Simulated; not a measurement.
# InAu2Pr, PBE +U: a self-consistent calculation at fixed positions

Program: an electronic-structure code (development build), plane waves with its own PAW datasets. The cell is strained, with displaced atoms. It was generated, and needn't be a real material.

## Input

Lengths are in Å, energies in eV and positions fractional. Keys for the starting density, mixing and convergence are left out.

```yaml
crystal:
  lattice:
    - [-0.131251, 3.549926, 3.558572]
    - [3.52917, -0.144571, 3.571892]
    - [3.412015, 3.446091, -0.027416]
  atoms:
    - { symbol: In, position: [0.020741, 0.963885, 0.987042] }
    - { symbol: Au, position: [0.264894, 0.209302, 0.285364] }
    - { symbol: Au, position: [0.758555, 0.741146, 0.758433] }
    - { symbol: Pr, position: [0.488285, 0.485451, 0.510668] }
kpoints:
  mp_grid: { grid: [4, 4, 5], shift: [0.5, 0.5, 0.5] }
magnetization:
  spin_polarized: true
scf:
  occupations: { method: fermi_dirac }
hamiltonian:
  pseudopotentials: { kind: paw }
  xc: pbe
  hubbard: { projectors: atomic, sites: [{ species: Pr, l: f, u_eff: 3.77 }] }
basis:
  ecutwfc: 420
```

## Result

- Free energy: -38833.0004 eV per cell, -9708.2501 eV per atom (its zero depends on the PAW datasets)
- Energy extrapolated to zero smearing: -38832.9720 eV per cell
- Valence electrons: 64
- k-points at the start of the run: 40
- Spin: collinear
- Total spin moment of the cell: about 2.1 μB

Electrons near each atom are the smooth valence density's integral over a sphere (radii in Å: In 1.40, Au 1.40, Pr 1.40). The spheres may overlap, only waves up to 11 Å⁻¹ are summed, and the values aren't ionic charges. The spin moments are the program's own, from other spheres that don't overlap.

| Atom | Electrons | Spin moment, μB |
|---|---|---|
| In 1 | 11.44 | 0.00 |
| Au 2 | 17.88 | 0.00 |
| Au 3 | 17.87 | 0.00 |
| Pr 4 | 10.41 | 1.98 |

Eigenvalues of the Hubbard occupation matrices (spin up; spin down):

- Pr 4 4f: 0.01 0.01 0.01 0.02 0.02 0.99 1.00; 0.01 0.01 0.01 0.01 0.01 0.01 0.01

Long-wave Fourier components of the smooth valence density, as its integral over the cell times exp(-iG·r), in electrons:

| h k l | d, Å | Re | Im |
|---|---|---|---|
| 0 1 0 | 4.218 | 4.15 | 1.88 |
| 1 0 0 | 4.197 | 0.84 | -1.80 |
| 0 0 1 | 4.035 | -0.86 | 1.61 |
| 1 1 1 | 3.994 | 1.60 | 0.88 |
| 1 1 0 | 3.579 | -11.2 | -0.21 |
| 1 0 1 | 3.564 | -10.5 | 5.24 |
| 0 1 1 | 3.530 | -11.6 | 2.29 |
| 1 -1 0 | 2.600 | 30.1 | -6.96 |
| 0 1 -1 | 2.540 | 29.1 | 7.22 |
| 1 0 -1 | 2.519 | 29.8 | 0.50 |
| 2 1 1 | 2.511 | 29.7 | -1.53 |
| 1 2 1 | 2.507 | 29.1 | 5.17 |
| 1 1 2 | 2.425 | 27.9 | -1.92 |
| 1 -1 1 | 2.197 | -1.04 | -0.02 |

This state isn't known to be the ground state. An open f shell has many self-consistent states, and a run often ends in a higher one.
